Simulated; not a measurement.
# Hg3FLa2, PBE: a self-consistent calculation at fixed positions

Program: an electronic-structure code (development build), plane waves with its own PAW datasets. The cell is a crystal's, with a point defect. It was generated, and needn't be a real material.

## Input

Lengths are in Å, energies in eV and positions fractional. Keys for the starting density, mixing and convergence are left out.

```yaml
crystal:
  lattice:
    - [4.8287, 0.015826, -0.002721]
    - [-2.400645, 4.239592, -0.015892]
    - [-0.004005, -0.029321, 7.074722]
  atoms:
    - { symbol: Hg, position: [0.32706, 0.66901, 0.229122] }
    - { symbol: Hg, position: [0.337866, 0.658338, 0.721378] }
    - { symbol: Hg, position: [0.679524, 0.351131, 0.269469] }
    - { symbol: F, position: [0.67711, 0.347094, 0.785326] }
    - { symbol: La, position: [0.009542, 0.009618, 0.985572] }
    - { symbol: La, position: [0.989458, 0.999536, 0.504681] }
kpoints:
  mp_grid: { grid: [4, 4, 3], shift: [0.0, 0.5, 0.0] }
magnetization:
  spin_polarized: false
scf:
  occupations: { method: fermi_dirac }
  lower_state_search: "off"
hamiltonian:
  pseudopotentials: { kind: paw }
  xc: pbe
basis:
  ecutwfc: 420
```

## Result

- Free energy: -54751.1629 eV per cell, -9125.1938 eV per atom (its zero depends on the PAW datasets)
- Energy extrapolated to zero smearing: -54751.0944 eV per cell
- Valence electrons: 89
- k-points at the start of the run: 24
- Spin: not polarised

Electrons near each atom are the smooth valence density's integral over a sphere (radii in Å: Hg 1.40, F 0.96, La 1.40). The spheres may overlap, only waves up to 11 Å⁻¹ are summed, and the values aren't ionic charges.

| Atom | Electrons |
|---|---|
| Hg 1 | 18.73 |
| Hg 2 | 18.63 |
| Hg 3 | 18.72 |
| F 4 | 6.59 |
| La 5 | 8.19 |
| La 6 | 8.24 |

Long-wave Fourier components of the smooth valence density, as its integral over the cell times exp(-iG·r), in electrons:

| h k l | d, Å | Re | Im |
|---|---|---|---|
| 0 0 1 | 7.074 | -1.67 | -10.7 |
| 0 1 0 | 4.247 | -16.4 | 8.70 |
| 1 0 0 | 4.210 | -12.4 | -7.33 |
| 1 -1 0 | 4.186 | -13.0 | 8.30 |
| 0 1 -1 | 3.655 | 6.82 | -5.46 |
| 0 1 1 | 3.628 | -5.32 | 4.44 |
| 1 0 -1 | 3.626 | -6.43 | -3.87 |
| 1 0 1 | 3.610 | 7.64 | 2.74 |
| 1 -1 1 | 3.608 | -7.98 | 5.52 |
| 1 -1 -1 | 3.598 | 8.45 | -6.84 |
| 0 0 2 | 3.537 | -35.8 | -2.05 |
| 0 1 -2 | 2.729 | 16.9 | -7.10 |
| 1 0 -2 | 2.715 | 34.5 | 2.88 |
| 0 1 2 | 2.707 | 36.8 | -4.82 |

This state isn't known to be the ground state.
